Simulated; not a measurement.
# Se4Cm2, PBE: a self-consistent calculation at fixed positions

Program: an electronic-structure code (development build), plane waves with its own PAW datasets. The cell is strained, with displaced atoms. It was generated, and needn't be a real material.

## Input

Lengths are in Å, energies in eV and positions fractional. Keys for the starting density, mixing and convergence are left out.

```yaml
crystal:
  lattice:
    - [4.244349, 0.115467, -0.04453]
    - [0.115467, 4.216693, 0.022708]
    - [-0.090984, 0.046398, 8.502031]
  atoms:
    - { symbol: Se, position: [0.983305, 0.035487, 0.956457] }
    - { symbol: Se, position: [0.417744, 0.528039, 0.966117] }
    - { symbol: Se, position: [0.476924, 0.017239, 0.669555] }
    - { symbol: Se, position: [0.993019, 0.461083, 0.404032] }
    - { symbol: Cm, position: [0.426677, 0.115782, 0.277133] }
    - { symbol: Cm, position: [0.992639, 0.585368, 0.741913] }
kpoints:
  mp_grid: { grid: [4, 4, 2], shift: [0.5, 0.5, 0.5] }
magnetization:
  spin_polarized: true
scf:
  occupations: { method: fermi_dirac, width: 0.0113 }
hamiltonian:
  pseudopotentials: { kind: paw }
  xc: pbe
basis:
  ecutwfc: 420
```

## Result

- Free energy: -54271.2223 eV per cell, -9045.2037 eV per atom (its zero depends on the PAW datasets)
- Energy extrapolated to zero smearing: -54271.2221 eV per cell
- Valence electrons: 100
- k-points at the start of the run: 16
- Spin: collinear
- Total spin moment of the cell: about 13.2 μB

Electrons near each atom are the smooth valence density's integral over a sphere (radii in Å: Se 1.40, Cm 1.40). The spheres may overlap, only waves up to 11 Å⁻¹ are summed, and the values aren't ionic charges. The spin moments are the program's own, from other spheres that don't overlap.

| Atom | Electrons | Spin moment, μB |
|---|---|---|
| Se 1 | 15.05 | -0.16 |
| Se 2 | 15.04 | -0.15 |
| Se 3 | 15.08 | -0.04 |
| Se 4 | 15.16 | -0.02 |
| Cm 5 | 15.32 | 6.44 |
| Cm 6 | 15.55 | 6.31 |

Long-wave Fourier components of the smooth valence density, as its integral over the cell times exp(-iG·r), in electrons:

| h k l | d, Å | Re | Im |
|---|---|---|---|
| 0 0 1 | 8.500 | 5.92 | 12.3 |
| 0 0 2 | 4.250 | -3.81 | 16.2 |
| 1 0 0 | 4.239 | 3.18 | -11.4 |
| 0 1 0 | 4.212 | -1.32 | -7.05 |
| 1 0 -1 | 3.827 | 1.15 | -8.67 |
| 0 1 1 | 3.792 | -11.3 | 3.45 |
| 1 0 1 | 3.761 | -4.52 | 1.70 |
| 0 1 -1 | 3.756 | 16.5 | 3.85 |
| 1 1 0 | 3.073 | -18.6 | 6.08 |
| 1 0 -2 | 3.034 | 7.43 | -16.7 |
| 0 1 2 | 3.009 | -4.13 | -14.4 |
| 0 1 -2 | 2.974 | -13.2 | 15.3 |
| 1 0 2 | 2.969 | 10.0 | 17.9 |
| 1 -1 0 | 2.909 | -13.6 | -3.92 |

This state isn't known to be the ground state. An open f shell has many self-consistent states, and a run often ends in a higher one.
